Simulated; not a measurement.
# Co3TbGa2, PBE: a self-consistent calculation at fixed positions

Program: an electronic-structure code (development build), plane waves with its own PAW datasets. The cell is strained, with displaced atoms. It was generated, and needn't be a real material.

## Input

Lengths are in Å, energies in eV and positions fractional. Keys for the starting density, mixing and convergence are left out.

```yaml
crystal:
  lattice:
    - [4.377033, 7.414255, 0.024035]
    - [-4.249852, 7.340828, -0.011696]
    - [0.016473, 0.003284, 3.988711]
  atoms:
    - { symbol: Co, position: [0.506555, 0.498234, 0.502061], spin: 3.0 }
    - { symbol: Co, position: [0.495135, 0.999703, 0.490913], spin: 3.0 }
    - { symbol: Co, position: [0.998752, 0.503904, 0.477015], spin: 3.0 }
    - { symbol: Tb, position: [0.980081, 0.011576, 0.008799], spin: 6.0 }
    - { symbol: Ga, position: [0.333363, 0.33751, 0.004381] }
    - { symbol: Ga, position: [0.664917, 0.668756, 0.974425] }
kpoints:
  mp_grid: { grid: [3, 3, 5], shift: [0.0, 0.5, 0.0] }
magnetization:
  spin_polarized: true
scf:
  occupations: { method: fermi_dirac, width: 0.0192 }
hamiltonian:
  pseudopotentials: { kind: paw }
  xc: pbe
basis:
  ecutwfc: 420
```

## Result

- Free energy: -32876.6729 eV per cell, -5479.4455 eV per atom (its zero depends on the PAW datasets)
- Energy extrapolated to zero smearing: -32876.6649 eV per cell
- Valence electrons: 96
- k-points at the start of the run: 23
- Spin: collinear
- Total spin moment of the cell: about 11.7 μB

Electrons near each atom are the smooth valence density's integral over a sphere (radii in Å: Co 1.39, Tb 1.40, Ga 1.40). The spheres may overlap, only waves up to 11 Å⁻¹ are summed, and the values aren't ionic charges. The spin moments are the program's own, from other spheres that don't overlap.

| Atom | Electrons | Spin moment, μB |
|---|---|---|
| Co 1 | 15.76 | 2.15 |
| Co 2 | 15.76 | 2.17 |
| Co 3 | 15.75 | 2.17 |
| Tb 4 | 16.58 | 5.37 |
| Ga 5 | 11.55 | -0.05 |
| Ga 6 | 11.56 | -0.05 |

Long-wave Fourier components of the smooth valence density, as its integral over the cell times exp(-iG·r), in electrons:

| h k l | d, Å | Re | Im |
|---|---|---|---|
| 1 0 0 | 7.503 | -11.4 | 2.36 |
| 0 1 0 | 7.391 | -11.4 | -0.75 |
| 1 1 0 | 7.377 | -11.0 | 0.32 |
| 1 -1 0 | 4.313 | 20.8 | 1.72 |
| 2 1 0 | 4.304 | 20.8 | 4.42 |
| 1 2 0 | 4.241 | 20.9 | -1.82 |
| 0 0 1 | 3.989 | -7.99 | -2.02 |
| 2 0 0 | 3.751 | 44.4 | 3.14 |
| 0 2 0 | 3.696 | 44.5 | -1.86 |
| 2 2 0 | 3.688 | 43.8 | 1.29 |
| 1 0 1 | 3.534 | 14.8 | -1.54 |
| 0 1 -1 | 3.519 | 17.7 | -0.70 |
| 1 1 1 | 3.511 | 18.1 | 3.04 |
| 1 0 -1 | 3.510 | 17.8 | 3.88 |

This state isn't known to be the ground state. An open f shell has many self-consistent states, and a run often ends in a higher one.
